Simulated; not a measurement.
# Mo8, PBE: a self-consistent calculation at fixed positions

Program: an electronic-structure code (development build), plane waves with its own PAW datasets. The cell is strained, with displaced atoms. It was generated, and needn't be a real material.

## Input

Lengths are in Å, energies in eV and positions fractional. Keys for the starting density, mixing and convergence are left out.

```yaml
crystal:
  lattice:
    - [-3.217628, 3.13956, 3.163872]
    - [3.187331, -3.150675, 3.14469]
    - [3.162047, 3.095094, -3.174986]
  atoms:
    - { symbol: Mo, position: [0.994363, 0.993585, 0.001032] }
    - { symbol: Mo, position: [0.029725, 0.014732, 0.510114] }
    - { symbol: Mo, position: [0.007983, 0.487865, 0.987424] }
    - { symbol: Mo, position: [0.985485, 0.49965, 0.488203] }
    - { symbol: Mo, position: [0.514687, 0.989007, 0.000532] }
    - { symbol: Mo, position: [0.4993, 0.992286, 0.50413] }
    - { symbol: Mo, position: [0.502782, 0.492064, 0.993137] }
    - { symbol: Mo, position: [0.500864, 0.50793, 0.497638] }
kpoints:
  mp_grid: { grid: [4, 4, 4], shift: [0.5, 0.0, 0.5] }
magnetization:
  spin_polarized: false
scf:
  occupations: { method: fermi_dirac }
  lower_state_search: "off"
hamiltonian:
  pseudopotentials: { kind: paw }
  xc: pbe
basis:
  ecutwfc: 420
```

## Result

- Free energy: -39647.9369 eV per cell, -4955.9921 eV per atom (its zero depends on the PAW datasets)
- Energy extrapolated to zero smearing: -39647.8621 eV per cell
- Valence electrons: 112
- k-points at the start of the run: 32
- Spin: not polarised

Electrons near each atom are the smooth valence density's integral over a sphere (radii in Å: Mo 1.40). The spheres may overlap, only waves up to 11 Å⁻¹ are summed, and the values aren't ionic charges.

| Atom | Electrons |
|---|---|
| Mo 1 | 12.88 |
| Mo 2 | 12.90 |
| Mo 3 | 12.87 |
| Mo 4 | 12.87 |
| Mo 5 | 12.89 |
| Mo 6 | 12.89 |
| Mo 7 | 12.89 |
| Mo 8 | 12.88 |

Long-wave Fourier components of the smooth valence density, as its integral over the cell times exp(-iG·r), in electrons:

| h k l | d, Å | Re | Im |
|---|---|---|---|
| 1 0 -1 | 4.496 | 0.04 | 1.90 |
| 1 -1 0 | 4.488 | 0.20 | 1.28 |
| 0 1 0 | 4.453 | -0.03 | -0.14 |
| 0 1 -1 | 4.442 | -0.06 | -0.71 |
| 1 0 0 | 4.426 | -0.20 | 0.01 |
| 0 0 1 | 4.409 | 0.01 | 1.19 |
| 1 -1 -1 | 3.174 | 0.23 | 2.08 |
| 1 1 -1 | 3.154 | 0.17 | 4.35 |
| 1 -1 1 | 3.117 | 0.11 | 2.99 |
| 2 -1 -1 | 2.603 | 0.17 | 3.48 |
| 1 -2 0 | 2.590 | 0.11 | 1.19 |
| 2 0 -1 | 2.586 | 0.11 | -1.09 |
| 1 1 -2 | 2.577 | -0.03 | -0.69 |
| 1 0 -2 | 2.575 | -0.10 | -0.69 |

This state isn't known to be the ground state.
